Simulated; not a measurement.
# As2I4, PBE: a self-consistent calculation at fixed positions

Program: an electronic-structure code (development build), plane waves with its own PAW datasets. The cell is a known structure type with other elements put in, then strained and with its atoms displaced. It was generated, and needn't be a real material.

## Input

Lengths are in Å, energies in eV and positions fractional. Keys for the starting density, mixing and convergence are left out.

```yaml
crystal:
  lattice:
    - [4.687391, -0.097167, 0.001225]
    - [0.906367, 7.216723, -0.021583]
    - [2.129371, 0.865841, 7.021488]
  atoms:
    - { symbol: As, position: [0.61008, 0.145261, 0.9684] }
    - { symbol: As, position: [0.381961, 0.848138, 0.034202] }
    - { symbol: I, position: [0.463364, 0.23618, 0.664011] }
    - { symbol: I, position: [0.561335, 0.773465, 0.351369] }
    - { symbol: I, position: [0.187369, 0.296374, 0.190137] }
    - { symbol: I, position: [0.816307, 0.688709, 0.798736] }
kpoints:
  mp_grid: { grid: [4, 3, 3], shift: [0.0, 0.5, 0.0] }
magnetization:
  spin_polarized: false
scf:
  occupations: { method: fermi_dirac }
  lower_state_search: "off"
hamiltonian:
  pseudopotentials: { kind: paw }
  xc: pbe
basis:
  ecutwfc: 420
```

## Result

- Free energy: -39764.5496 eV per cell, -6627.4249 eV per atom (its zero depends on the PAW datasets)
- Energy extrapolated to zero smearing: -39764.5495 eV per cell
- Valence electrons: 98
- k-points at the start of the run: 19
- Spin: not polarised

Electrons near each atom are the smooth valence density's integral over a sphere (radii in Å: As 1.40, I 1.40). The spheres may overlap, only waves up to 11 Å⁻¹ are summed, and the values aren't ionic charges.

| Atom | Electrons |
|---|---|
| As 1 | 14.07 |
| As 2 | 13.89 |
| I 3 | 15.09 |
| I 4 | 15.04 |
| I 5 | 15.12 |
| I 6 | 15.07 |

Long-wave Fourier components of the smooth valence density, as its integral over the cell times exp(-iG·r), in electrons:

| h k l | d, Å | Re | Im |
|---|---|---|---|
| 0 1 0 | 7.177 | 9.77 | -0.24 |
| 0 0 1 | 7.024 | 20.0 | 0.95 |
| 0 1 1 | 5.368 | 12.5 | -3.78 |
| 0 1 -1 | 4.732 | 7.12 | 0.10 |
| 1 0 0 | 4.483 | -32.9 | 1.38 |
| 1 0 1 | 4.362 | -19.8 | -3.32 |
| 1 1 1 | 3.985 | -25.6 | 1.28 |
| 1 1 0 | 3.918 | -32.5 | 0.32 |
| 1 -1 0 | 3.696 | 0.01 | -1.31 |
| 0 2 0 | 3.588 | -46.7 | -0.63 |
| 1 -1 1 | 3.514 | 16.4 | -1.94 |
| 0 0 2 | 3.512 | -6.39 | -0.71 |
| 1 0 -1 | 3.381 | 15.5 | -1.61 |
| 0 2 1 | 3.372 | 21.3 | -0.91 |

This state isn't known to be the ground state.
